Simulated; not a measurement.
# Cd2Cl4, PBE: a self-consistent calculation at fixed positions

Program: an electronic-structure code (development build), plane waves with its own PAW datasets. The cell is a crystal's, with a point defect. It was generated, and needn't be a real material.

## Input

Lengths are in Å, energies in eV and positions fractional. Keys for the starting density, mixing and convergence are left out.

```yaml
crystal:
  lattice:
    - [-4.989579, -3.657268, 0.001376]
    - [0.002962, 2.019189, -3.249654]
    - [2.353244, -5.281369, -3.249519]
  atoms:
    - { symbol: Cd, position: [0.965213, 0.983252, 0.021371] }
    - { symbol: Cl, position: [0.007059, 0.491046, 0.523679] }
    - { symbol: Cl, position: [0.231454, 0.592918, 0.109422] }
    - { symbol: Cl, position: [0.237927, 0.119489, 0.599496] }
    - { symbol: Cd, position: [0.770532, 0.839433, 0.350356] }
    - { symbol: Cl, position: [0.753617, 0.319226, 0.883853] }
kpoints:
  mp_grid: { grid: [3, 5, 3], shift: [0.5, 0.0, 0.5] }
magnetization:
  spin_polarized: false
scf:
  occupations: { method: fermi_dirac }
  lower_state_search: "off"
hamiltonian:
  pseudopotentials: { kind: paw }
  xc: pbe
total_charge: 2
basis:
  ecutwfc: 420
```

## Result

- Free energy: -20837.1271 eV per cell, -3472.8545 eV per atom (its zero depends on the PAW datasets)
- Energy extrapolated to zero smearing: -20837.0240 eV per cell
- Valence electrons: 66
- k-points at the start of the run: 23
- Spin: not polarised

Electrons near each atom are the smooth valence density's integral over a sphere (radii in Å: Cd 1.40, Cl 1.28). The spheres may overlap, only waves up to 11 Å⁻¹ are summed, and the values aren't ionic charges.

| Atom | Electrons |
|---|---|
| Cd 1 | 18.79 |
| Cl 2 | 5.93 |
| Cl 3 | 5.96 |
| Cl 4 | 5.92 |
| Cd 5 | 18.55 |
| Cl 6 | 6.01 |

Long-wave Fourier components of the smooth valence density, as its integral over the cell times exp(-iG·r), in electrons:

| h k l | d, Å | Re | Im |
|---|---|---|---|
| 0 0 1 | 6.508 | 5.75 | -12.3 |
| 1 0 0 | 5.766 | 26.2 | 15.1 |
| 1 0 1 | 4.800 | 20.0 | -5.11 |
| 1 0 -1 | 3.953 | -0.01 | 1.33 |
| 1 -1 0 | 3.635 | 20.7 | 7.00 |
| 0 1 0 | 3.628 | 16.4 | 9.46 |
| 1 -1 1 | 3.263 | 12.5 | -10.9 |
| 0 0 2 | 3.254 | 15.1 | 5.02 |
| 0 1 1 | 3.249 | 22.2 | -10.1 |
| 1 0 2 | 3.102 | -6.63 | -6.27 |
| 0 1 -1 | 3.094 | -7.32 | 1.78 |
| 1 -1 -1 | 3.090 | -5.61 | 12.5 |
| 2 0 0 | 2.883 | -7.04 | 7.78 |
| 2 0 1 | 2.847 | 17.0 | 10.7 |

This state isn't known to be the ground state.
